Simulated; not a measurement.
# TiRb2Br6, PBE with spin-orbit coupling: a self-consistent calculation at fixed positions

Program: an electronic-structure code (development build), plane waves with its own PAW datasets. The cell is a known structure type with other elements put in, at an estimated volume. It was generated, and needn't be a real material.

## Input

Lengths are in Å, energies in eV and positions fractional. Keys for the starting density, mixing and convergence are left out.

```yaml
crystal:
  lattice:
    - [0.0, 5.16049, 5.16049]
    - [5.16049, 0.0, 5.16049]
    - [5.16049, 5.16049, 0.0]
  atoms:
    - { symbol: Ti, position: [0.0, 0.0, 0.0] }
    - { symbol: Rb, position: [0.25, 0.25, 0.25] }
    - { symbol: Rb, position: [0.75, 0.75, 0.75] }
    - { symbol: Br, position: [0.765, 0.235, 0.235] }
    - { symbol: Br, position: [0.235, 0.765, 0.235] }
    - { symbol: Br, position: [0.235, 0.765, 0.765] }
    - { symbol: Br, position: [0.765, 0.235, 0.765] }
    - { symbol: Br, position: [0.235, 0.235, 0.765] }
    - { symbol: Br, position: [0.765, 0.765, 0.235] }
kpoints:
  mp_grid: { grid: [3, 3, 3], shift: [0.0, 0.0, 0.0] }
magnetization:
  noncollinear: true
  spin_orbit: true
scf:
  occupations: { method: gaussian, width: 0.0439 }
hamiltonian:
  pseudopotentials: { kind: paw_fr }
  xc: pbe
basis:
  ecutwfc: 420
```

## Result

- Free energy: -25749.6902 eV per cell, -2861.0767 eV per atom (its zero depends on the PAW datasets)
- Energy extrapolated to zero smearing: -25749.6902 eV per cell
- Valence electrons: 72
- k-points at the start of the run: 4
- Spin: spinor wavefunctions, with every site's spin moment under 0.01 μB

Electrons near each atom are the smooth valence density's integral over a sphere (radii in Å: Ti 1.40, Rb 1.40, Br 1.40). The spheres may overlap, only waves up to 11 Å⁻¹ are summed, and the values aren't ionic charges.

| Atom | Electrons |
|---|---|
| Ti 1 | 11.19 |
| Rb 2 | 7.45 |
| Rb 3 | 7.45 |
| Br 4 | 6.15 |
| Br 5 | 6.15 |
| Br 6 | 6.15 |
| Br 7 | 6.15 |
| Br 8 | 6.15 |
| Br 9 | 6.15 |

Long-wave Fourier components of the smooth valence density, as its integral over the cell times exp(-iG·r), in electrons:

| h k l | d, Å | Re | Im |
|---|---|---|---|
| 0 0 1 | 5.959 | 13.4 | 0.00 |
| 0 1 0 | 5.959 | 13.4 | 0.00 |
| 1 0 0 | 5.959 | 13.4 | 0.00 |
| 1 1 1 | 5.959 | 13.4 | 0.00 |
| 0 1 1 | 5.160 | 7.21 | 0.00 |
| 1 0 1 | 5.160 | 7.21 | 0.00 |
| 1 1 0 | 5.160 | 7.21 | 0.00 |
| 0 1 -1 | 3.649 | 11.0 | 0.00 |
| 1 0 -1 | 3.649 | 11.0 | 0.00 |
| 1 1 2 | 3.649 | 11.0 | 0.00 |
| 1 2 1 | 3.649 | 11.0 | 0.00 |
| 1 -1 0 | 3.649 | 11.0 | 0.00 |
| 2 1 1 | 3.649 | 11.0 | 0.00 |
| 0 1 2 | 3.112 | 6.80 | 0.00 |

This state isn't known to be the ground state.
